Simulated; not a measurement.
# Ge2Te2Zr2, a composed functional: a self-consistent calculation at fixed positions

Program: an electronic-structure code (development build), plane waves with its own PAW datasets. The cell is disordered. It was generated, and needn't be a real material.

## Input

Lengths are in Å, energies in eV and positions fractional. Keys for the starting density, mixing and convergence are left out.

```yaml
crystal:
  lattice:
    - [5.394438, 0.447795, 0.432057]
    - [-0.380887, 5.249088, 0.127553]
    - [-0.271335, -0.287511, 4.923928]
  atoms:
    - { symbol: Ge, position: [0.567563, 0.023039, 0.842071] }
    - { symbol: Ge, position: [0.92448, 0.171569, 0.100449] }
    - { symbol: Te, position: [0.427693, 0.526082, 0.885513] }
    - { symbol: Te, position: [0.145979, 0.773404, 0.551254] }
    - { symbol: Zr, position: [0.669546, 0.751108, 0.337707] }
    - { symbol: Zr, position: [0.351109, 0.254866, 0.382925] }
kpoints:
  mp_grid: { grid: [4, 4, 4], shift: [0.0, 0.5, 0.5] }
magnetization:
  spin_polarized: false
scf:
  occupations: { method: methfessel_paxton, width: 0.1447 }
  lower_state_search: "off"
hamiltonian:
  pseudopotentials: { kind: paw }
  xc:
    exchange: { pbe: { weight: 1.0, kappa: 0.914, mu: 0.2574 } }
    correlation: lda
basis:
  ecutwfc: 420
```

## Result

- Free energy: -31357.0013 eV per cell, -5226.1669 eV per atom (its zero depends on the PAW datasets)
- Energy extrapolated to zero smearing: -31357.0001 eV per cell
- Valence electrons: 84
- k-points at the start of the run: 32
- Spin: not polarised

Electrons near each atom are the smooth valence density's integral over a sphere (radii in Å: Ge 1.40, Te 1.40, Zr 1.40). The spheres may overlap, only waves up to 11 Å⁻¹ are summed, and the values aren't ionic charges.

| Atom | Electrons |
|---|---|
| Ge 1 | 13.16 |
| Ge 2 | 12.94 |
| Te 3 | 14.41 |
| Te 4 | 14.41 |
| Zr 5 | 10.11 |
| Zr 6 | 10.15 |

Long-wave Fourier components of the smooth valence density, as its integral over the cell times exp(-iG·r), in electrons:

| h k l | d, Å | Re | Im |
|---|---|---|---|
| 1 0 0 | 5.429 | -14.2 | -5.00 |
| 0 1 0 | 5.262 | 6.67 | 2.57 |
| 0 0 1 | 4.936 | 2.34 | 1.71 |
| 1 1 0 | 3.803 | 7.95 | 9.40 |
| 1 -1 0 | 3.754 | 3.55 | 11.8 |
| 1 0 1 | 3.690 | 0.32 | -0.25 |
| 0 1 -1 | 3.655 | 8.00 | -15.3 |
| 1 0 -1 | 3.616 | -12.7 | 24.1 |
| 0 1 1 | 3.547 | -7.03 | -16.2 |
| 1 -1 1 | 3.041 | 3.10 | 8.28 |
| 1 1 -1 | 3.024 | 18.0 | -9.87 |
| 1 1 1 | 3.002 | -3.79 | -0.63 |
| 1 -1 -1 | 2.938 | -1.55 | 32.9 |
| 2 0 0 | 2.714 | 10.1 | -0.40 |

This state isn't known to be the ground state.
